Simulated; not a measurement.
# Se2Cu3Cl2O6, LDA: a self-consistent calculation at fixed positions

Program: an electronic-structure code (development build), plane waves with its own PAW datasets. The cell is a slab in vacuum. It was generated, and needn't be a real material.

## Input

Lengths are in Å, energies in eV and positions fractional. Keys for the starting density, mixing and convergence are left out.

```yaml
crystal:
  lattice:
    - [5.970734, 0.0, 0.0]
    - [2.86411, -7.230665, 0.0]
    - [0.0, 0.0, 14.14666]
  atoms:
    - { symbol: Se, position: [0.625131, 0.668669, 0.155879] }
    - { symbol: Se, position: [0.87423, 0.159848, 0.205775] }
    - { symbol: Cu, position: [0.968499, 0.993821, 0.024075] }
    - { symbol: Cu, position: [0.092273, 0.697674, 0.237387] }
    - { symbol: Cu, position: [0.381308, 0.127049, 0.124288] }
    - { symbol: Cl, position: [0.163095, 0.576065, 0.092894] }
    - { symbol: Cl, position: [0.306622, 0.249455, 0.26248] }
    - { symbol: O, position: [0.391485, 0.727771, 0.234775] }
    - { symbol: O, position: [0.73144, 0.090967, 0.118845] }
    - { symbol: O, position: [0.090914, 0.085965, 0.117789] }
    - { symbol: O, position: [0.770154, 0.738642, 0.23877] }
    - { symbol: O, position: [0.951717, 0.988689, 0.268064] }
    - { symbol: O, position: [0.543451, 0.842687, 0.081353] }
kpoints:
  mp_grid: { grid: [3, 3, 1], shift: [0.5, 0.0, 0.0] }
magnetization:
  spin_polarized: false
scf:
  occupations: { method: fermi_dirac, width: 0.0242 }
  lower_state_search: "off"
hamiltonian:
  pseudopotentials: { kind: paw }
  xc: lda
basis:
  ecutwfc: 420
```

## Result

- Free energy: -35840.5281 eV per cell, -2756.9637 eV per atom (its zero depends on the PAW datasets)
- Energy extrapolated to zero smearing: -35840.5133 eV per cell
- Valence electrons: 139
- k-points at the start of the run: 5
- Spin: not polarised

Electrons near each atom are the smooth valence density's integral over a sphere (radii in Å: Se 1.40, Cu 1.40, Cl 1.28, O 0.95). The spheres may overlap, only waves up to 11 Å⁻¹ are summed, and the values aren't ionic charges.

| Atom | Electrons |
|---|---|
| Se 1 | 17.10 |
| Se 2 | 17.52 |
| Cu 3 | 18.76 |
| Cu 4 | 18.98 |
| Cu 5 | 18.85 |
| Cl 6 | 6.14 |
| Cl 7 | 6.18 |
| O 8 | 5.69 |
| O 9 | 5.79 |
| O 10 | 5.81 |
| O 11 | 5.76 |
| O 12 | 5.93 |
| O 13 | 5.75 |

Long-wave Fourier components of the smooth valence density, as its integral over the cell times exp(-iG·r), in electrons:

| h k l | d, Å | Re | Im |
|---|---|---|---|
| 0 0 1 | 14.147 | 65.4 | -102 |
| 0 1 0 | 7.231 | 37.1 | 12.5 |
| 0 0 2 | 7.073 | -34.9 | -68.8 |
| 0 1 1 | 6.438 | 40.3 | -16.7 |
| 0 1 -1 | 6.438 | 16.2 | 17.0 |
| 1 0 0 | 5.551 | 19.7 | -0.86 |
| 1 1 0 | 5.486 | 11.9 | 7.96 |
| 1 0 1 | 5.168 | 4.33 | -8.75 |
| 1 0 -1 | 5.168 | 7.50 | 12.2 |
| 1 1 1 | 5.115 | 11.5 | -5.13 |
| 1 1 -1 | 5.115 | -0.34 | 2.39 |
| 0 1 2 | 5.056 | 12.7 | -32.3 |
| 0 1 -2 | 5.056 | 15.7 | 6.79 |
| 0 0 3 | 4.716 | -29.9 | 4.37 |

This state isn't known to be the ground state.
